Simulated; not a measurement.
# H7Y8C4, PBE: a self-consistent calculation at fixed positions

Program: an electronic-structure code (development build), plane waves with its own PAW datasets. The cell is a crystal's, with a point defect. It was generated, and needn't be a real material.

## Input

Lengths are in Å, energies in eV and positions fractional. Keys for the starting density, mixing and convergence are left out.

```yaml
crystal:
  lattice:
    - [5.442973, 3.224855, -0.047214]
    - [-3.641756, 6.472413, -0.053136]
    - [-0.016936, -0.060108, 6.212098]
  atoms:
    - { symbol: H, position: [0.156108, 0.245952, 0.619223] }
    - { symbol: H, position: [0.158863, 0.770128, 0.60362] }
    - { symbol: H, position: [0.667036, 0.013219, 0.59031] }
    - { symbol: H, position: [0.668473, 0.490195, 0.610418] }
    - { symbol: H, position: [0.337431, 0.017471, 0.374689] }
    - { symbol: H, position: [0.835728, 0.255884, 0.393134] }
    - { symbol: H, position: [0.809883, 0.743942, 0.395994] }
    - { symbol: "Y", position: [0.178797, 0.273435, 0.235328] }
    - { symbol: "Y", position: [0.176399, 0.741795, 0.230326] }
    - { symbol: "Y", position: [0.657013, 0.022441, 0.21826] }
    - { symbol: "Y", position: [0.67056, 0.491223, 0.20994] }
    - { symbol: "Y", position: [0.31272, 0.517261, 0.767155] }
    - { symbol: "Y", position: [0.349905, 0.005253, 0.794273] }
    - { symbol: "Y", position: [0.842872, 0.242532, 0.771561] }
    - { symbol: "Y", position: [0.833084, 0.74933, 0.775737] }
    - { symbol: C, position: [0.001344, 0.993379, 0.999545] }
    - { symbol: C, position: [0.997674, 0.501448, 0.972279] }
    - { symbol: C, position: [0.491681, 0.761647, 0.000846] }
    - { symbol: C, position: [0.509073, 0.251994, 0.995099] }
kpoints:
  mp_grid: { grid: [3, 3, 3], shift: [0.0, 0.5, 0.0] }
magnetization:
  spin_polarized: false
scf:
  occupations: { method: fermi_dirac }
  lower_state_search: "off"
hamiltonian:
  pseudopotentials: { kind: paw }
  xc: pbe
basis:
  ecutwfc: 420
```

## Result

- Free energy: -31912.9597 eV per cell, -1679.6295 eV per atom (its zero depends on the PAW datasets)
- Energy extrapolated to zero smearing: -31912.8818 eV per cell
- Valence electrons: 111
- k-points at the start of the run: 14
- Spin: not polarised

Electrons near each atom are the smooth valence density's integral over a sphere (radii in Å: H 0.66, Y 1.40, C 1.06). The spheres may overlap, only waves up to 11 Å⁻¹ are summed, and the values aren't ionic charges.

| Atom | Electrons |
|---|---|
| H 1 | 0.67 |
| H 2 | 0.66 |
| H 3 | 0.66 |
| H 4 | 0.64 |
| H 5 | 0.66 |
| H 6 | 0.67 |
| H 7 | 0.64 |
| Y 8 | 8.85 |
| Y 9 | 8.88 |
| Y 10 | 8.95 |
| Y 11 | 8.91 |
| Y 12 | 8.90 |
| Y 13 | 8.96 |
| Y 14 | 8.92 |
| Y 15 | 8.91 |
| C 16 | 3.55 |
| C 17 | 3.66 |
| C 18 | 3.63 |
| C 19 | 3.68 |

Long-wave Fourier components of the smooth valence density, as its integral over the cell times exp(-iG·r), in electrons:

| h k l | d, Å | Re | Im |
|---|---|---|---|
| 0 1 0 | 7.424 | -0.19 | -1.10 |
| 1 0 0 | 6.324 | -0.19 | 0.02 |
| 0 0 1 | 6.211 | 21.9 | 1.25 |
| 1 1 0 | 4.868 | -1.37 | 1.60 |
| 0 1 -1 | 4.797 | 2.11 | 0.06 |
| 1 -1 0 | 4.763 | -5.31 | 0.48 |
| 0 1 1 | 4.731 | -1.52 | 0.80 |
| 1 0 -1 | 4.464 | -1.53 | -2.14 |
| 1 0 1 | 4.400 | -2.03 | 2.17 |
| 1 1 -1 | 3.870 | -0.50 | 0.76 |
| 1 1 1 | 3.794 | 0.58 | -0.81 |
| 1 -1 -1 | 3.783 | 0.58 | -1.47 |
| 1 -1 1 | 3.776 | -2.97 | -0.35 |
| 0 2 0 | 3.712 | -0.97 | -1.73 |

This state isn't known to be the ground state.
